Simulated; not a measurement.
# LaCsNb2O7, PBE: a self-consistent calculation at fixed positions

Program: an electronic-structure code (development build), plane waves with its own PAW datasets. The cell is strained, with displaced atoms. It was generated, and needn't be a real material.

## Input

Lengths are in Å, energies in eV and positions fractional. Keys for the starting density, mixing and convergence are left out.

```yaml
crystal:
  lattice:
    - [3.968815, 0.038004, 0.049593]
    - [0.038004, 3.867732, 0.12047]
    - [0.141622, 0.344024, 11.340436]
  atoms:
    - { symbol: La, position: [0.992524, 0.003796, 0.998269] }
    - { symbol: Cs, position: [0.999935, 0.010093, 0.5026] }
    - { symbol: Nb, position: [0.511401, 0.502568, 0.201281] }
    - { symbol: Nb, position: [0.506376, 0.49718, 0.797982] }
    - { symbol: O, position: [0.993193, 0.502963, 0.161709] }
    - { symbol: O, position: [0.492679, 0.000837, 0.168108] }
    - { symbol: O, position: [0.006229, 0.505997, 0.836069] }
    - { symbol: O, position: [0.50464, 0.988324, 0.836321] }
    - { symbol: O, position: [0.501475, 0.494793, 0.354743] }
    - { symbol: O, position: [0.508827, 0.500759, 0.640518] }
    - { symbol: O, position: [0.491331, 0.489639, 0.999334] }
kpoints:
  mp_grid: { grid: [5, 5, 2], shift: [0.5, 0.5, 0.5] }
magnetization:
  spin_polarized: false
scf:
  occupations: { method: fermi_dirac }
  lower_state_search: "off"
hamiltonian:
  pseudopotentials: { kind: paw }
  xc: pbe
basis:
  ecutwfc: 420
```

## Result

- Free energy: -25011.0939 eV per cell, -2273.7358 eV per atom (its zero depends on the PAW datasets)
- Energy extrapolated to zero smearing: -25011.0939 eV per cell
- Valence electrons: 88
- k-points at the start of the run: 25
- Spin: not polarised

Electrons near each atom are the smooth valence density's integral over a sphere (radii in Å: La 1.40, Cs 1.40, Nb 1.40, O 0.95). The spheres may overlap, only waves up to 11 Å⁻¹ are summed, and the values aren't ionic charges.

| Atom | Electrons |
|---|---|
| La 1 | 8.10 |
| Cs 2 | 6.70 |
| Nb 3 | 12.38 |
| Nb 4 | 12.17 |
| O 5 | 5.76 |
| O 6 | 5.79 |
| O 7 | 5.76 |
| O 8 | 5.79 |
| O 9 | 5.76 |
| O 10 | 5.71 |
| O 11 | 5.67 |

Long-wave Fourier components of the smooth valence density, as the integral over the cell of the density times exp(-iG·r), in electrons:

| h k l | d, Å | Re | Im |
|---|---|---|---|
| 0 0 1 | 11.322 | 19.8 | 0.12 |
| 0 0 2 | 5.661 | -10.2 | -0.08 |
| 1 0 0 | 3.967 | -22.1 | 1.22 |
| 0 1 0 | 3.862 | -22.0 | -0.27 |
| 0 0 3 | 3.774 | -17.6 | 1.01 |
| 1 0 1 | 3.773 | -2.18 | 0.33 |
| 0 1 1 | 3.725 | -2.89 | 0.29 |
| 1 0 -1 | 3.716 | -2.36 | -0.28 |
| 0 1 -1 | 3.589 | -2.23 | 0.14 |
| 1 0 2 | 3.286 | 18.1 | -0.88 |
| 0 1 2 | 3.285 | 17.0 | -0.64 |
| 1 0 -2 | 3.213 | 16.8 | -0.58 |
| 0 1 -2 | 3.103 | 15.9 | -1.08 |
| 0 0 4 | 2.830 | -2.36 | -0.23 |

This state isn't known to be the ground state.
